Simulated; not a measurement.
# Cu2O4H4, a composed functional: a self-consistent calculation at fixed positions

Program: an electronic-structure code (development build), plane waves with its own PAW datasets. The cell is strained, with displaced atoms. It was generated, and needn't be a real material.

## Input

Lengths are in Å, energies in eV and positions fractional. Keys for the starting density, mixing and convergence are left out.

```yaml
crystal:
  lattice:
    - [3.035203, 0.027747, 0.010264]
    - [1.467735, -5.349934, 0.018087]
    - [-0.018306, 0.012857, -5.268842]
  atoms:
    - { symbol: Cu, position: [0.166185, 0.635383, 0.74048] }
    - { symbol: Cu, position: [0.789354, 0.382466, 0.269353] }
    - { symbol: O, position: [0.552624, 0.874049, 0.742943] }
    - { symbol: O, position: [0.426861, 0.105381, 0.244072] }
    - { symbol: O, position: [0.810761, 0.414526, 0.809178] }
    - { symbol: O, position: [0.192335, 0.584326, 0.302182] }
    - { symbol: H, position: [0.543685, 0.982755, 0.602641] }
    - { symbol: H, position: [0.489579, 0.010186, 0.090173] }
    - { symbol: H, position: [0.908631, 0.207848, 0.797768] }
    - { symbol: H, position: [0.099519, 0.803668, 0.311319] }
kpoints:
  mp_grid: { grid: [6, 4, 4], shift: [0.5, 0.5, 0.0] }
magnetization:
  spin_polarized: false
scf:
  occupations: { method: fermi_dirac }
  lower_state_search: "off"
hamiltonian:
  pseudopotentials: { kind: paw }
  xc: { exchange: r2scan, correlation: pbesol }
basis:
  ecutwfc: 500
```

## Result

- Free energy: -15612.4600 eV per cell, -1561.2460 eV per atom (its zero depends on the PAW datasets)
- Energy extrapolated to zero smearing: -15612.4030 eV per cell
- Valence electrons: 66
- k-points at the start of the run: 48
- Spin: not polarised

Electrons near each atom are the smooth valence density's integral over a sphere (radii in Å: Cu 1.40, O 0.95, H 0.66). The spheres may overlap, only waves up to 11 Å⁻¹ are summed, and the values aren't ionic charges.

| Atom | Electrons |
|---|---|
| Cu 1 | 18.96 |
| Cu 2 | 18.90 |
| O 3 | 5.89 |
| O 4 | 5.85 |
| O 5 | 5.75 |
| O 6 | 5.75 |
| H 7 | 1.09 |
| H 8 | 1.08 |
| H 9 | 0.75 |
| H 10 | 0.65 |

Long-wave Fourier components of the smooth valence density, as its integral over the cell times exp(-iG·r), in electrons:

| h k l | d, Å | Re | Im |
|---|---|---|---|
| 0 1 0 | 5.363 | -23.3 | 1.85 |
| 0 0 1 | 5.269 | -2.91 | 0.06 |
| 0 1 -1 | 3.768 | 25.0 | -2.79 |
| 0 1 1 | 3.749 | -21.3 | -1.17 |
| 1 0 0 | 2.934 | 5.51 | 1.03 |
| 1 1 0 | 2.906 | 4.12 | -0.12 |
| 0 2 0 | 2.682 | 4.69 | 0.33 |
| 0 0 2 | 2.634 | -41.4 | 5.88 |
| 1 0 -1 | 2.569 | -14.7 | -1.80 |
| 1 0 1 | 2.558 | 13.2 | 4.86 |
| 1 1 -1 | 2.553 | 13.0 | -0.29 |
| 1 1 1 | 2.536 | -15.1 | -3.84 |
| 0 2 -1 | 2.395 | -12.1 | 4.83 |
| 0 2 1 | 2.385 | 12.3 | -3.08 |

This state isn't known to be the ground state.
